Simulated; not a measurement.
# Se2CuNa, PBE: a self-consistent calculation at fixed positions

Program: an electronic-structure code (development build), plane waves with its own PAW datasets. The cell is a known structure type with other elements put in, then strained and with its atoms displaced. It was generated, and needn't be a real material.

## Input

Lengths are in Å, energies in eV and positions fractional. Keys for the starting density, mixing and convergence are left out.

```yaml
crystal:
  lattice:
    - [1.988003, 3.443605, -0.000712]
    - [-1.987518, 3.443325, -0.000597]
    - [-0.000187, -0.001234, 6.494818]
  atoms:
    - { symbol: Se, position: [0.353545, 0.336392, 0.77376] }
    - { symbol: Se, position: [0.671588, 0.662961, 0.267191] }
    - { symbol: Cu, position: [0.338248, 0.34742, 0.411181] }
    - { symbol: Na, position: [0.023951, 0.980006, 0.002972] }
kpoints:
  mp_grid: { grid: [5, 5, 3], shift: [0.0, 0.0, 0.5] }
magnetization:
  spin_polarized: false
scf:
  occupations: { method: fermi_dirac }
  lower_state_search: "off"
hamiltonian:
  pseudopotentials: { kind: paw }
  xc: pbe
basis:
  ecutwfc: 420
```

## Result

- Free energy: -19050.6376 eV per cell, -4762.6594 eV per atom (its zero depends on the PAW datasets)
- Energy extrapolated to zero smearing: -19050.5720 eV per cell
- Valence electrons: 60
- k-points at the start of the run: 38
- Spin: not polarised

Electrons near each atom are the smooth valence density's integral over a sphere (radii in Å: Se 1.40, Cu 1.40, Na 1.40). The spheres may overlap, only waves up to 11 Å⁻¹ are summed, and the values aren't ionic charges.

| Atom | Electrons |
|---|---|
| Se 1 | 14.82 |
| Se 2 | 15.02 |
| Cu 3 | 18.47 |
| Na 4 | 8.45 |

Long-wave Fourier components of the smooth valence density, as its integral over the cell times exp(-iG·r), in electrons:

| h k l | d, Å | Re | Im |
|---|---|---|---|
| 0 0 1 | 6.495 | -6.27 | -9.56 |
| 1 1 0 | 3.443 | -9.35 | 14.7 |
| 1 0 0 | 3.443 | -13.9 | -13.0 |
| 0 1 0 | 3.443 | -14.1 | -11.7 |
| 0 0 2 | 3.247 | -8.58 | 19.0 |
| 1 1 -1 | 3.043 | 23.9 | -13.5 |
| 1 0 -1 | 3.042 | 1.06 | 4.62 |
| 0 1 -1 | 3.042 | 1.24 | 4.16 |
| 1 0 1 | 3.042 | 24.3 | 9.73 |
| 1 1 1 | 3.042 | -0.82 | -4.56 |
| 0 1 1 | 3.042 | 25.7 | 13.0 |
| 1 1 -2 | 2.363 | 22.8 | 11.3 |
| 1 0 -2 | 2.363 | 2.18 | 2.21 |
| 0 1 -2 | 2.362 | 1.67 | 5.19 |

This state isn't known to be the ground state.
